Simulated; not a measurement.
# Br2Mn, PBE: a self-consistent calculation at fixed positions

Program: an electronic-structure code (development build), plane waves with its own PAW datasets. The cell is a crystal's, with a point defect. It was generated, and needn't be a real material.

## Input

Lengths are in Å, energies in eV and positions fractional. Keys for the starting density, mixing and convergence are left out.

```yaml
crystal:
  lattice:
    - [3.716742, 0.075739, 0.092273]
    - [-1.792779, 3.135933, 0.050884]
    - [0.149521, 0.181535, 6.272751]
  atoms:
    - { symbol: Br, position: [0.982407, 0.025514, 0.975895] }
    - { symbol: Mn, position: [0.338218, 0.66943, 0.261264] }
    - { symbol: Br, position: [0.68128, 0.312875, 0.74419] }
kpoints:
  mp_grid: { grid: [6, 6, 3], shift: [0.5, 0.5, 0.5] }
magnetization:
  spin_polarized: false
scf:
  occupations: { method: fermi_dirac }
  lower_state_search: "off"
hamiltonian:
  pseudopotentials: { kind: paw }
  xc: pbe
basis:
  ecutwfc: 420
```

## Result

- Free energy: -9459.8163 eV per cell, -3153.2721 eV per atom (its zero depends on the PAW datasets)
- Energy extrapolated to zero smearing: -9459.6951 eV per cell
- Valence electrons: 29
- k-points at the start of the run: 54
- Spin: not polarised

Electrons near each atom are the smooth valence density's integral over a sphere (radii in Å: Br 1.40, Mn 1.40). The spheres may overlap, only waves up to 11 Å⁻¹ are summed, and the values aren't ionic charges.

| Atom | Electrons |
|---|---|
| Br 1 | 6.17 |
| Mn 2 | 13.79 |
| Br 3 | 6.19 |

Long-wave Fourier components of the smooth valence density, as its integral over the cell times exp(-iG·r), in electrons:

| h k l | d, Å | Re | Im |
|---|---|---|---|
| 0 0 1 | 6.259 | 4.42 | -6.97 |
| 1 0 0 | 3.258 | -3.90 | -5.88 |
| 0 1 0 | 3.168 | -3.34 | 5.98 |
| 1 -1 0 | 3.149 | -4.37 | 7.76 |
| 0 0 2 | 3.130 | -10.8 | 1.87 |
| 1 0 1 | 2.978 | -8.24 | 5.38 |
| 0 1 1 | 2.895 | 14.2 | 3.37 |
| 1 -1 1 | 2.826 | 13.2 | 3.61 |
| 1 0 -1 | 2.810 | 13.5 | -3.82 |
| 1 -1 -1 | 2.801 | -7.68 | -3.31 |
| 0 1 -1 | 2.763 | -8.21 | -4.96 |
| 1 0 2 | 2.341 | 7.71 | 6.00 |
| 0 1 2 | 2.294 | 4.95 | -6.52 |
| 1 -1 2 | 2.232 | 5.05 | -6.02 |

This state isn't known to be the ground state.
